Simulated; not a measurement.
# CoO3H3, HSE06: a self-consistent calculation at fixed positions

Program: an electronic-structure code (development build), plane waves with its own PAW datasets. The system is an isolated atom, molecule or cluster in a periodic box.

## Input

Lengths are in Å, energies in eV and positions fractional. Keys for the starting density, mixing and convergence are left out.

```yaml
crystal:
  lattice:
    - [13.420695, 0.0, 0.0]
    - [0.0, 13.420695, 0.0]
    - [0.0, 0.0, 13.420695]
  atoms:
    - { symbol: Co, position: [0.5, 0.5, 0.5], spin: 3 }
    - { symbol: O, position: [0.645670835, 0.5, 0.5] }
    - { symbol: H, position: [0.676220669, 0.5, 0.565570374] }
    - { symbol: O, position: [0.427164582, 0.626154644, 0.5] }
    - { symbol: H, position: [0.411889666, 0.652611576, 0.565570374] }
    - { symbol: O, position: [0.427164582, 0.373845356, 0.5] }
    - { symbol: H, position: [0.411889666, 0.347388424, 0.565570374] }
kpoints:
  mp_grid: { grid: [1, 1, 1], shift: [0, 0, 0] }
magnetization:
  spin_polarized: true
scf:
  occupations: { method: fermi_dirac }
hamiltonian:
  pseudopotentials: { kind: paw }
  xc: hse06
basis:
  ecutwfc: 420
```

## Result

- Free energy: -6870.3212 eV per cell, -981.4745 eV per atom (its zero depends on the PAW datasets)
- Energy extrapolated to zero smearing: -6870.3212 eV per cell
- Valence electrons: 38
- k-points at the start of the run: 1
- Spin: collinear
- Total spin moment of the cell: about 4.0 μB

Electrons near each atom are the smooth valence density's integral over a sphere (radii in Å: Co 1.39, O 0.95, H 0.66). The spheres may overlap, only waves up to 11 Å⁻¹ are summed, and the values aren't ionic charges. The spin moments are the program's own, from other spheres that don't overlap.

| Atom | Electrons | Spin moment, μB |
|---|---|---|
| Co 1 | 16.17 | 2.94 |
| O 2 | 5.76 | 0.12 |
| H 3 | 1.04 | 0.00 |
| O 4 | 5.76 | 0.12 |
| H 5 | 1.04 | 0.00 |
| O 6 | 5.76 | 0.12 |
| H 7 | 1.04 | 0.00 |

Long-wave Fourier components of the smooth valence density, as its integral over the cell times exp(-iG·r), in electrons:

| h k l | d, Å | Re | Im |
|---|---|---|---|
| 0 0 1 | 13.421 | -37.2 | 0.86 |
| 0 1 0 | 13.421 | -32.9 | 0.00 |
| 1 0 0 | 13.421 | -32.9 | -0.68 |
| 0 1 1 | 9.490 | 32.2 | -0.64 |
| 0 1 -1 | 9.490 | 32.2 | 0.64 |
| 1 0 1 | 9.490 | 32.2 | 0.03 |
| 1 0 -1 | 9.490 | 32.1 | 1.30 |
| 1 1 0 | 9.490 | 28.4 | -1.27 |
| 1 -1 0 | 9.490 | 28.4 | -1.27 |
| 1 1 1 | 7.748 | -27.8 | 1.68 |
| 1 1 -1 | 7.748 | -27.9 | 0.78 |
| 1 -1 1 | 7.748 | -27.8 | 1.68 |
| 1 -1 -1 | 7.748 | -27.9 | 0.78 |
| 0 0 2 | 6.710 | 34.8 | -1.50 |

This state isn't known to be the ground state.
